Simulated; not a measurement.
# RhTbC2, PBE: a self-consistent calculation at fixed positions

Program: an electronic-structure code (development build), plane waves with its own PAW datasets. The cell is a known structure type with other elements put in, then strained and with its atoms displaced. It was generated, and needn't be a real material.

## Input

Lengths are in Å, energies in eV and positions fractional. Keys for the starting density, mixing and convergence are left out.

```yaml
crystal:
  lattice:
    - [-3.722614, 0.000327, -0.006874]
    - [0.006063, -2.370744, 3.178286]
    - [0.005647, 2.371201, 3.178627]
  atoms:
    - { symbol: Rh, position: [0.534535, 0.61444, 0.628165] }
    - { symbol: Tb, position: [0.006202, 0.972604, 0.986967] }
    - { symbol: C, position: [0.485479, 0.116676, 0.490909] }
    - { symbol: C, position: [0.521487, 0.435743, 0.153539] }
kpoints:
  mp_grid: { grid: [5, 5, 5], shift: [0.0, 0.5, 0.5] }
magnetization:
  spin_polarized: false
scf:
  occupations: { method: fermi_dirac }
  lower_state_search: "off"
hamiltonian:
  pseudopotentials: { kind: paw }
  xc: pbe
basis:
  ecutwfc: 420
```

## Result

- Free energy: -16843.7605 eV per cell, -4210.9401 eV per atom (its zero depends on the PAW datasets)
- Energy extrapolated to zero smearing: -16843.3592 eV per cell
- Valence electrons: 44
- k-points at the start of the run: 63
- Spin: not polarised

Electrons near each atom are the smooth valence density's integral over a sphere (radii in Å: Rh 1.40, Tb 1.40, C 1.06). The spheres may overlap, only waves up to 11 Å⁻¹ are summed, and the values aren't ionic charges.

| Atom | Electrons |
|---|---|
| Rh 1 | 16.81 |
| Tb 2 | 16.90 |
| C 3 | 3.98 |
| C 4 | 3.89 |

Long-wave Fourier components of the smooth valence density, as its integral over the cell times exp(-iG·r), in electrons:

| h k l | d, Å | Re | Im |
|---|---|---|---|
| 0 0 1 | 3.801 | 3.63 | 7.76 |
| 0 1 0 | 3.801 | 3.43 | 7.67 |
| 1 0 0 | 3.723 | -4.26 | 2.28 |
| 0 1 1 | 3.178 | 8.22 | -5.30 |
| 1 -1 0 | 2.663 | 19.0 | -0.08 |
| 1 0 -1 | 2.662 | 19.0 | 2.67 |
| 1 0 1 | 2.657 | 16.5 | -5.62 |
| 1 1 0 | 2.656 | 16.3 | -4.59 |
| 1 -1 -1 | 2.422 | 9.84 | -9.19 |
| 1 1 1 | 2.413 | 13.6 | 8.42 |
| 0 1 -1 | 2.371 | 16.2 | 1.09 |
| 1 -1 1 | 2.000 | 2.24 | 0.70 |
| 1 1 -1 | 2.000 | 2.52 | 1.62 |
| 0 1 2 | 1.935 | 12.1 | 7.42 |

This state isn't known to be the ground state.
